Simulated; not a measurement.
# Cu2F4, PBE +U: a self-consistent calculation at fixed positions

Program: an electronic-structure code (development build), plane waves with its own PAW datasets. The cell is a known structure type with other elements put in, at an estimated volume. It was generated, and needn't be a real material.

## Input

Lengths are in Å, energies in eV and positions fractional. Keys for the starting density, mixing and convergence are left out.

```yaml
crystal:
  lattice:
    - [0.0, 0.0, 4.444639]
    - [2.764571, -2.764571, 2.22232]
    - [2.764571, 2.764571, -2.22232]
  atoms:
    - { symbol: Cu, position: [0.25, 0.0, 0.0], spin: 1, spin_axis: [0.78659, 0.07535, 0.61286] }
    - { symbol: Cu, position: [0.75, 0.0, 0.0], spin: 1, spin_axis: [-0.73639, 0.66641, -0.11669] }
    - { symbol: F, position: [0.6581, 0.5, 0.8162] }
    - { symbol: F, position: [0.1581, 0.1838, 0.5] }
    - { symbol: F, position: [0.3419, 0.5, 0.1838] }
    - { symbol: F, position: [0.8419, 0.8162, 0.5] }
kpoints:
  mp_grid: { grid: [5, 5, 5], shift: [0.0, 0.5, 0.5] }
magnetization:
  noncollinear: true
  spin_orbit: false
scf:
  occupations: { method: fermi_dirac, width: 0.1405 }
hamiltonian:
  pseudopotentials: { kind: paw }
  xc: pbe
  hubbard:
    projectors: all-electron-ortho-atomic
    sites: [{ species: Cu, l: d, u_eff: 5.61 }]
basis:
  ecutwfc: 420
```

## Result

- Free energy: -16474.6401 eV per cell, -2745.7733 eV per atom (its zero depends on the PAW datasets)
- Energy extrapolated to zero smearing: -16474.4900 eV per cell
- Valence electrons: 66
- k-points at the start of the run: 125
- Spin: spinor wavefunctions
- Total spin moment of the cell: about (0.1, 1.6, 1.1) μB

Electrons near each atom are the smooth valence density's integral over a sphere (radii in Å: Cu 1.40, F 0.96). The spheres may overlap, only waves up to 11 Å⁻¹ are summed, and the values aren't ionic charges. The spin moments are the program's own, under a smooth weight round each atom that overlaps its neighbours', so an atom can show some of a neighbour's spin and they needn't add up to the total.

| Atom | Electrons | Spin moment (x, y, z), μB |
|---|---|---|
| Cu 1 | 18.15 | 0.02, 0.41, 0.27 |
| Cu 2 | 18.15 | 0.02, 0.41, 0.27 |
| F 3 | 6.53 | 0.01, 0.20, 0.13 |
| F 4 | 6.53 | 0.01, 0.20, 0.13 |
| F 5 | 6.53 | 0.01, 0.20, 0.13 |
| F 6 | 6.53 | 0.01, 0.20, 0.13 |

Eigenvalues of the Hubbard occupation matrices (spin and orbital together):

- Cu 1 3d: 0.52 0.98 0.99 0.99 0.99 0.99 1.00 1.00 1.00 1.00
- Cu 2 3d: 0.52 0.98 0.99 0.99 0.99 0.99 1.00 1.00 1.00 1.00

Long-wave Fourier components of the smooth valence density, as the integral over the cell of the density times exp(-iG·r), in electrons:

| h k l | d, Å | Re | Im |
|---|---|---|---|
| 0 0 1 | 3.910 | 24.4 | 0.00 |
| 0 1 0 | 3.910 | 24.4 | 0.00 |
| 0 1 1 | 2.765 | 19.5 | 0.00 |
| 0 1 -1 | 2.765 | 19.5 | 0.00 |
| 2 1 -1 | 2.222 | -6.93 | 0.00 |
| 1 1 -2 | 2.161 | -13.0 | 0.00 |
| 1 2 -1 | 2.161 | 13.0 | 0.00 |
| 1 0 -2 | 2.161 | 13.0 | 0.00 |
| 1 2 0 | 2.161 | -13.0 | 0.00 |
| 1 1 1 | 2.161 | 13.0 | 0.00 |
| 1 -1 -1 | 2.161 | -13.0 | 0.00 |
| 1 0 1 | 2.161 | -13.0 | 0.00 |
| 1 -1 0 | 2.161 | 13.0 | 0.00 |
| 0 0 2 | 1.955 | 25.2 | 0.00 |

This state isn't known to be the ground state.
